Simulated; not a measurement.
# RhTi, HSE06: a self-consistent calculation at fixed positions

Program: an electronic-structure code (development build), plane waves with its own PAW datasets. The cell is a known structure type with other elements put in, at an estimated volume. It was generated, and needn't be a real material.

## Input

Lengths are in Å, energies in eV and positions fractional. Keys for the starting density, mixing and convergence are left out.

```yaml
crystal:
  lattice:
    - [3.15372618, 0.0, 0.0]
    - [0.0, 3.15372618, 0.0]
    - [0.0, 0.0, 3.15372618]
  atoms:
    - { symbol: Rh, position: [0.5, 0.5, 0.5], spin: 1.0 }
    - { symbol: Ti, position: [0.0, 0.0, 0.0], spin: -1.0 }
kpoints:
  mp_grid: { grid: [6, 6, 6], shift: [0, 0, 0] }
magnetization:
  spin_polarized: true
scf:
  occupations: { method: fermi_dirac }
hamiltonian:
  pseudopotentials: { kind: paw }
  xc: hse06
basis:
  ecutwfc: 420
```

## Result

- Free energy: -8905.3536 eV per cell, -4452.6768 eV per atom (its zero depends on the PAW datasets)
- Energy extrapolated to zero smearing: -8905.3260 eV per cell
- Valence electrons: 29
- k-points at the start of the run: 20
- Spin: collinear
- Total spin moment of the cell: about 0.8 μB

Electrons near each atom are the smooth valence density's integral over a sphere (radii in Å: Rh 1.40, Ti 1.40). The spheres may overlap, only waves up to 11 Å⁻¹ are summed, and the values aren't ionic charges. The spin moments are the program's own, from other spheres that don't overlap.

| Atom | Electrons | Spin moment, μB |
|---|---|---|
| Rh 1 | 16.36 | 0.52 |
| Ti 2 | 10.83 | 0.28 |

Long-wave Fourier components of the smooth valence density, as its integral over the cell times exp(-iG·r), in electrons:

| h k l | d, Å | Re | Im |
|---|---|---|---|
| 0 0 1 | 3.154 | -3.70 | 0.00 |
| 0 1 0 | 3.154 | -3.70 | 0.00 |
| 1 0 0 | 3.154 | -3.70 | 0.00 |
| 0 1 1 | 2.230 | 13.1 | 0.00 |
| 0 1 -1 | 2.230 | 13.1 | 0.00 |
| 1 0 1 | 2.230 | 13.1 | 0.00 |
| 1 0 -1 | 2.230 | 13.1 | 0.00 |
| 1 1 0 | 2.230 | 13.1 | 0.00 |
| 1 -1 0 | 2.230 | 13.1 | 0.00 |
| 1 1 1 | 1.821 | -1.42 | 0.00 |
| 1 1 -1 | 1.821 | -1.42 | 0.00 |
| 1 -1 1 | 1.821 | -1.42 | 0.00 |
| 1 -1 -1 | 1.821 | -1.42 | 0.00 |
| 0 0 2 | 1.577 | 7.48 | 0.00 |

This state isn't known to be the ground state.
